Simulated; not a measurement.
# F5, a composed functional: a self-consistent calculation at fixed positions

Program: an electronic-structure code (development build), plane waves with its own PAW datasets. The cell is a crystal's, with a point defect. It was generated, and needn't be a real material.

## Input

Lengths are in Å, energies in eV and positions fractional. Keys for the starting density, mixing and convergence are left out.

```yaml
crystal:
  lattice:
    - [0.047652, 0.053264, 4.40464]
    - [3.317725, -3.150806, 2.198228]
    - [3.336905, 3.217638, -2.128744]
  atoms:
    - { symbol: F, position: [0.051299, 0.189371, 0.364175] }
    - { symbol: F, position: [0.296748, 0.60323, 0.172071] }
    - { symbol: F, position: [0.865991, 0.851812, 0.584601] }
    - { symbol: F, position: [0.728467, 0.38789, 0.837358] }
    - { symbol: F, position: [0.498246, 0.993067, 0.996879] }
kpoints:
  mp_grid: { grid: [5, 4, 4], shift: [0.0, 0.5, 0.0] }
magnetization:
  spin_polarized: false
scf:
  occupations: { method: fermi_dirac, width: 0.0789 }
  lower_state_search: "off"
hamiltonian:
  pseudopotentials: { kind: paw }
  xc: { exchange: slater, correlation: lyp }
basis:
  ecutwfc: 420
```

## Result

- Free energy: -3904.4591 eV per cell, -780.8918 eV per atom (its zero depends on the PAW datasets)
- Energy extrapolated to zero smearing: -3904.1872 eV per cell
- Valence electrons: 35
- k-points at the start of the run: 40
- Spin: not polarised

Electrons near each atom are the smooth valence density's integral over a sphere (radii in Å: F 0.96). The spheres may overlap, only waves up to 11 Å⁻¹ are summed, and the values aren't ionic charges.

| Atom | Electrons |
|---|---|
| F 1 | 6.18 |
| F 2 | 6.18 |
| F 3 | 6.18 |
| F 4 | 6.18 |
| F 5 | 6.18 |

Long-wave Fourier components of the smooth valence density, as its integral over the cell times exp(-iG·r), in electrons:

| h k l | d, Å | Re | Im |
|---|---|---|---|
| 0 0 1 | 4.666 | 2.92 | -1.58 |
| 0 1 0 | 4.574 | 2.51 | -0.77 |
| 1 1 0 | 3.707 | 2.37 | -0.87 |
| 1 0 0 | 3.672 | 1.08 | 2.58 |
| 1 0 -1 | 3.637 | -0.55 | -0.71 |
| 1 1 -1 | 3.591 | 0.37 | -0.40 |
| 0 1 1 | 3.326 | -3.04 | 0.02 |
| 0 1 -1 | 3.210 | -2.76 | -1.00 |
| 1 1 1 | 2.501 | -1.18 | -2.60 |
| 1 0 1 | 2.465 | -21.6 | -2.91 |
| 1 2 0 | 2.447 | -21.9 | -0.24 |
| 1 0 -2 | 2.433 | 0.59 | 0.17 |
| 1 -1 -1 | 2.430 | -22.1 | -1.06 |
| 1 -1 0 | 2.417 | -1.11 | 3.62 |

This state isn't known to be the ground state.
